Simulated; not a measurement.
# Ba3Au2P4Si, r2SCAN: a self-consistent calculation at fixed positions

Program: an electronic-structure code (development build), plane waves with its own PAW datasets. The cell is a crystal's, with a point defect. It was generated, and needn't be a real material.

## Input

Lengths are in Å, energies in eV and positions fractional. Keys for the starting density, mixing and convergence are left out.

```yaml
crystal:
  lattice:
    - [0.043347, 4.472893, -0.016506]
    - [8.379636, -2.156062, -0.096503]
    - [2.809303, 0.050294, -6.60982]
  atoms:
    - { symbol: Ba, position: [0.119946, 0.274109, 0.415691] }
    - { symbol: Ba, position: [0.848243, 0.714352, 0.577255] }
    - { symbol: Ba, position: [0.043646, 0.999133, 0.984624] }
    - { symbol: Au, position: [0.354935, 0.692338, 0.94881] }
    - { symbol: Au, position: [0.685869, 0.324881, 0.044812] }
    - { symbol: P, position: [0.199511, 0.390376, 0.825692] }
    - { symbol: P, position: [0.724526, 0.58777, 0.168909] }
    - { symbol: P, position: [0.46591, 0.979697, 0.685749] }
    - { symbol: P, position: [0.483494, 0.020924, 0.319427] }
    - { symbol: Si, position: [0.148906, 0.645488, 0.270167] }
kpoints:
  mp_grid: { grid: [4, 3, 3], shift: [0.5, 0.5, 0.0] }
magnetization:
  spin_polarized: false
scf:
  occupations: { method: fermi_dirac, width: 0.0459 }
  lower_state_search: "off"
hamiltonian:
  pseudopotentials: { kind: paw }
  xc: r2scan
basis:
  ecutwfc: 500
```

## Result

- Free energy: -47901.2274 eV per cell, -4790.1227 eV per atom (its zero depends on the PAW datasets)
- Energy extrapolated to zero smearing: -47901.2185 eV per cell
- Valence electrons: 92
- k-points at the start of the run: 18
- Spin: not polarised

Electrons near each atom are the smooth valence density's integral over a sphere (radii in Å: Ba 1.40, Au 1.40, P 1.39, Si 1.40). The spheres may overlap, only waves up to 11 Å⁻¹ are summed, and the values aren't ionic charges.

| Atom | Electrons |
|---|---|
| Ba 1 | 7.42 |
| Ba 2 | 7.41 |
| Ba 3 | 7.46 |
| Au 4 | 18.11 |
| Au 5 | 17.87 |
| P 6 | 4.34 |
| P 7 | 4.83 |
| P 8 | 4.56 |
| P 9 | 4.41 |
| Si 10 | 3.78 |

Long-wave Fourier components of the smooth valence density, as its integral over the cell times exp(-iG·r), in electrons:

| h k l | d, Å | Re | Im |
|---|---|---|---|
| 0 1 0 | 7.690 | -9.46 | 2.74 |
| 0 0 1 | 6.574 | 26.9 | -1.80 |
| 0 1 1 | 6.438 | -20.1 | 2.80 |
| 1 0 0 | 4.311 | -6.27 | -1.59 |
| 1 -1 0 | 4.277 | -10.0 | -0.24 |
| 0 1 -1 | 4.227 | 0.49 | -2.04 |
| 0 2 1 | 4.119 | -6.01 | 3.05 |
| 0 2 0 | 3.845 | -16.4 | -0.06 |
| 1 0 1 | 3.821 | -4.93 | -0.62 |
| 1 -1 -1 | 3.771 | -5.14 | -1.95 |
| 0 1 2 | 3.589 | -9.43 | 0.86 |
| 1 -1 1 | 3.424 | -18.5 | 1.46 |
| 1 0 -1 | 3.422 | -17.9 | 1.83 |
| 1 1 1 | 3.419 | 33.3 | -5.86 |

This state isn't known to be the ground state.
